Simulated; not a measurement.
# KIr4O8, PBE: a self-consistent calculation at fixed positions

Program: an electronic-structure code (development build), plane waves with its own PAW datasets. The cell is strained, with displaced atoms. It was generated, and needn't be a real material.

## Input

Lengths are in Å, energies in eV and positions fractional. Keys for the starting density, mixing and convergence are left out.

```yaml
crystal:
  lattice:
    - [-0.001822, 0.001889, 3.122219]
    - [4.974423, -4.975465, 1.555189]
    - [4.976295, 4.975515, -1.561002]
  atoms:
    - { symbol: K, position: [0.479072, 0.990285, 0.00522] }
    - { symbol: Ir, position: [0.102634, 0.205957, 0.486687] }
    - { symbol: Ir, position: [0.400592, 0.494659, 0.177868] }
    - { symbol: Ir, position: [0.853025, 0.846135, 0.51573] }
    - { symbol: Ir, position: [0.640741, 0.506775, 0.79138] }
    - { symbol: O, position: [0.556223, 0.322516, 0.418252] }
    - { symbol: O, position: [0.813595, 0.62593, 0.285996] }
    - { symbol: O, position: [0.456902, 0.703935, 0.614568] }
    - { symbol: O, position: [0.179439, 0.379505, 0.7016] }
    - { symbol: O, position: [0.767992, 0.060785, 0.599714] }
    - { symbol: O, position: [0.855339, 0.365257, 0.054588] }
    - { symbol: O, position: [0.201002, 0.940008, 0.355048] }
    - { symbol: O, position: [0.094478, 0.667294, 0.910216] }
kpoints:
  mp_grid: { grid: [6, 3, 3], shift: [0.5, 0.5, 0.5] }
magnetization:
  spin_polarized: false
scf:
  occupations: { method: fermi_dirac, width: 0.0205 }
  lower_state_search: "off"
hamiltonian:
  pseudopotentials: { kind: paw }
  xc: pbe
total_charge: -2
basis:
  ecutwfc: 420
```

## Result

- Free energy: -53774.3842 eV per cell, -4136.4911 eV per atom (its zero depends on the PAW datasets)
- Energy extrapolated to zero smearing: -53774.3789 eV per cell
- Valence electrons: 127
- k-points at the start of the run: 27
- Spin: not polarised

Electrons near each atom are the smooth valence density's integral over a sphere (radii in Å: K 1.40, Ir 1.40, O 0.95). The spheres may overlap, only waves up to 11 Å⁻¹ are summed, and the values aren't ionic charges.

| Atom | Electrons |
|---|---|
| K 1 | 7.88 |
| Ir 2 | 17.46 |
| Ir 3 | 16.86 |
| Ir 4 | 17.54 |
| Ir 5 | 17.00 |
| O 6 | 6.05 |
| O 7 | 5.86 |
| O 8 | 5.91 |
| O 9 | 5.94 |
| O 10 | 6.22 |
| O 11 | 5.81 |
| O 12 | 5.78 |
| O 13 | 5.69 |

Long-wave Fourier components of the smooth valence density, as its integral over the cell times exp(-iG·r), in electrons:

| h k l | d, Å | Re | Im |
|---|---|---|---|
| 0 0 1 | 7.037 | -22.1 | 1.72 |
| 0 1 0 | 7.037 | -18.3 | -0.31 |
| 0 1 -1 | 4.976 | -18.9 | 5.26 |
| 0 1 1 | 4.975 | -24.4 | 1.62 |
| 0 0 2 | 3.518 | 11.8 | -3.93 |
| 0 2 0 | 3.518 | 11.5 | 6.92 |
| 0 1 -2 | 3.147 | 31.8 | -7.07 |
| 0 2 -1 | 3.147 | 19.9 | -1.75 |
| 0 1 2 | 3.147 | 28.6 | -3.18 |
| 0 2 1 | 3.147 | 25.2 | -5.19 |
| 1 0 0 | 2.980 | -1.80 | 4.72 |
| 1 0 -1 | 2.980 | -5.49 | -3.89 |
| 1 1 -1 | 2.978 | -1.38 | 0.35 |
| 1 1 0 | 2.978 | 5.59 | -2.91 |

This state isn't known to be the ground state.
